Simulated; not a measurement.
# ZnCa2N2, PBE: a self-consistent calculation at fixed positions

Program: an electronic-structure code (development build), plane waves with its own PAW datasets. The cell is strained, with displaced atoms. It was generated, and needn't be a real material.

## Input

Lengths are in Å, energies in eV and positions fractional. Keys for the starting density, mixing and convergence are left out.

```yaml
crystal:
  lattice:
    - [-0.00658, 3.569923, -0.008716]
    - [3.618541, -0.00658, 0.013803]
    - [1.781602, 1.797065, -6.285754]
  atoms:
    - { symbol: Zn, position: [0.01131, 0.9751, 0.012767] }
    - { symbol: Ca, position: [0.344809, 0.324417, 0.322103] }
    - { symbol: Ca, position: [0.638421, 0.692486, 0.667999] }
    - { symbol: "N", position: [0.142399, 0.172304, 0.738087] }
    - { symbol: "N", position: [0.780172, 0.803227, 0.297758] }
kpoints:
  mp_grid: { grid: [5, 5, 3], shift: [0.5, 0.5, 0.5] }
magnetization:
  spin_polarized: false
scf:
  occupations: { method: fermi_dirac }
  lower_state_search: "off"
hamiltonian:
  pseudopotentials: { kind: paw }
  xc: pbe
basis:
  ecutwfc: 420
```

## Result

- Free energy: -7723.8474 eV per cell, -1544.7695 eV per atom (its zero depends on the PAW datasets)
- Energy extrapolated to zero smearing: -7723.8471 eV per cell
- Valence electrons: 42
- k-points at the start of the run: 38
- Spin: not polarised

Electrons near each atom are the smooth valence density's integral over a sphere (radii in Å: Zn 1.40, Ca 1.40, N 1.02). The spheres may overlap, only waves up to 11 Å⁻¹ are summed, and the values aren't ionic charges.

| Atom | Electrons |
|---|---|
| Zn 1 | 12.23 |
| Ca 2 | 8.63 |
| Ca 3 | 8.60 |
| N 4 | 4.85 |
| N 5 | 4.86 |

Long-wave Fourier components of the smooth valence density, as the integral over the cell of the density times exp(-iG·r), in electrons:

| h k l | d, Å | Re | Im |
|---|---|---|---|
| 0 0 1 | 6.288 | 1.13 | -0.89 |
| 0 1 0 | 3.485 | 7.01 | 1.94 |
| 0 1 1 | 3.470 | 7.70 | 0.61 |
| 1 0 1 | 3.439 | 9.94 | -0.99 |
| 1 0 0 | 3.430 | 4.59 | -0.22 |
| 0 0 2 | 3.144 | -5.06 | -0.19 |
| 0 1 -1 | 2.750 | 12.0 | -0.20 |
| 0 1 2 | 2.729 | 13.7 | 0.72 |
| 1 0 2 | 2.724 | 13.4 | -0.71 |
| 1 0 -1 | 2.711 | 12.3 | -1.87 |
| 1 -1 0 | 2.546 | 22.5 | 0.25 |
| 1 1 1 | 2.537 | 22.1 | 1.39 |
| 1 -1 1 | 2.367 | -0.16 | -3.07 |
| 1 1 0 | 2.354 | -0.64 | -0.51 |

This state isn't known to be the ground state.
